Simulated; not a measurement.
# Zr4Pd2Li2Co2F8, PBE: a self-consistent calculation at fixed positions

Program: an electronic-structure code (development build), plane waves with its own PAW datasets. The cell is a stack of two films. It was generated, and needn't be a real material.

## Input

Lengths are in Å, energies in eV and positions fractional. Keys for the starting density, mixing and convergence are left out.

```yaml
crystal:
  lattice:
    - [4.899868, 0.04086, 0.11567]
    - [-0.049752, -5.77577, 0.035772]
    - [0.255909, -0.064997, 10.452966]
  atoms:
    - { symbol: Zr, position: [0.080448, 0.798359, 0.041544] }
    - { symbol: Zr, position: [0.557033, 0.94661, 0.258688] }
    - { symbol: Zr, position: [0.067007, 0.287318, 0.166843] }
    - { symbol: Zr, position: [0.551003, 0.449088, 0.385273] }
    - { symbol: Pd, position: [0.560522, 0.524033, 0.107061] }
    - { symbol: Pd, position: [0.076527, 0.688496, 0.319772] }
    - { symbol: Li, position: [0.18869, 0.729614, 0.829063] }
    - { symbol: Li, position: [0.668245, 0.9387, 0.591363] }
    - { symbol: Co, position: [0.695196, 0.223581, 0.833259] }
    - { symbol: Co, position: [0.171408, 0.423335, 0.602555] }
    - { symbol: F, position: [0.482962, 0.198076, 0.686224] }
    - { symbol: F, position: [0.962242, 0.440572, 0.75631] }
    - { symbol: F, position: [0.86761, 0.647403, 0.510699] }
    - { symbol: F, position: [0.379617, 0.034405, 0.917181] }
    - { symbol: F, position: [0.36318, 0.695057, 0.66246] }
    - { symbol: F, position: [0.867197, 0.9522, 0.762637] }
    - { symbol: F, position: [0.991311, 0.141839, 0.537029] }
    - { symbol: F, position: [0.48753, 0.505505, 0.88659] }
kpoints:
  mp_grid: { grid: [4, 3, 2], shift: [0.5, 0.0, 0.0] }
magnetization:
  spin_polarized: false
scf:
  occupations: { method: fermi_dirac }
  lower_state_search: "off"
hamiltonian:
  pseudopotentials: { kind: paw }
  xc: pbe
basis:
  ecutwfc: 420
```

## Result

- Free energy: -47808.6094 eV per cell, -2656.0339 eV per atom (its zero depends on the PAW datasets)
- Energy extrapolated to zero smearing: -47808.3232 eV per cell
- Valence electrons: 180
- k-points at the start of the run: 12
- Spin: not polarised

Electrons near each atom are the smooth valence density's integral over a sphere (radii in Å: Zr 1.40, Pd 1.40, Li 1.40, Co 1.39, F 0.96). The spheres may overlap, only waves up to 11 Å⁻¹ are summed, and the values aren't ionic charges.

| Atom | Electrons |
|---|---|
| Zr 1 | 9.88 |
| Zr 2 | 9.88 |
| Zr 3 | 9.89 |
| Zr 4 | 9.85 |
| Pd 5 | 17.23 |
| Pd 6 | 17.27 |
| Li 7 | 3.23 |
| Li 8 | 3.05 |
| Co 9 | 16.81 |
| Co 10 | 16.68 |
| F 11 | 6.67 |
| F 12 | 6.72 |
| F 13 | 6.67 |
| F 14 | 6.66 |
| F 15 | 6.69 |
| F 16 | 6.67 |
| F 17 | 6.65 |
| F 18 | 6.66 |

Long-wave Fourier components of the smooth valence density, as its integral over the cell times exp(-iG·r), in electrons:

| h k l | d, Å | Re | Im |
|---|---|---|---|
| 0 0 1 | 10.443 | -0.30 | 6.60 |
| 0 1 0 | 5.775 | -30.0 | -3.43 |
| 0 0 2 | 5.222 | -19.1 | -8.29 |
| 0 1 1 | 5.082 | 35.6 | 6.02 |
| 0 1 -1 | 5.026 | -17.6 | -9.67 |
| 1 0 0 | 4.895 | -0.14 | -1.82 |
| 1 0 1 | 4.517 | -24.5 | 5.74 |
| 1 0 -1 | 4.352 | -14.8 | 10.5 |
| 0 1 2 | 3.898 | -10.3 | 19.0 |
| 0 1 -2 | 3.848 | -3.77 | -8.45 |
| 1 -1 0 | 3.767 | -10.5 | -0.53 |
| 1 1 0 | 3.702 | 14.3 | 21.0 |
| 1 0 2 | 3.660 | -13.6 | -15.4 |
| 1 -1 1 | 3.576 | -10.5 | -28.4 |

This state isn't known to be the ground state.
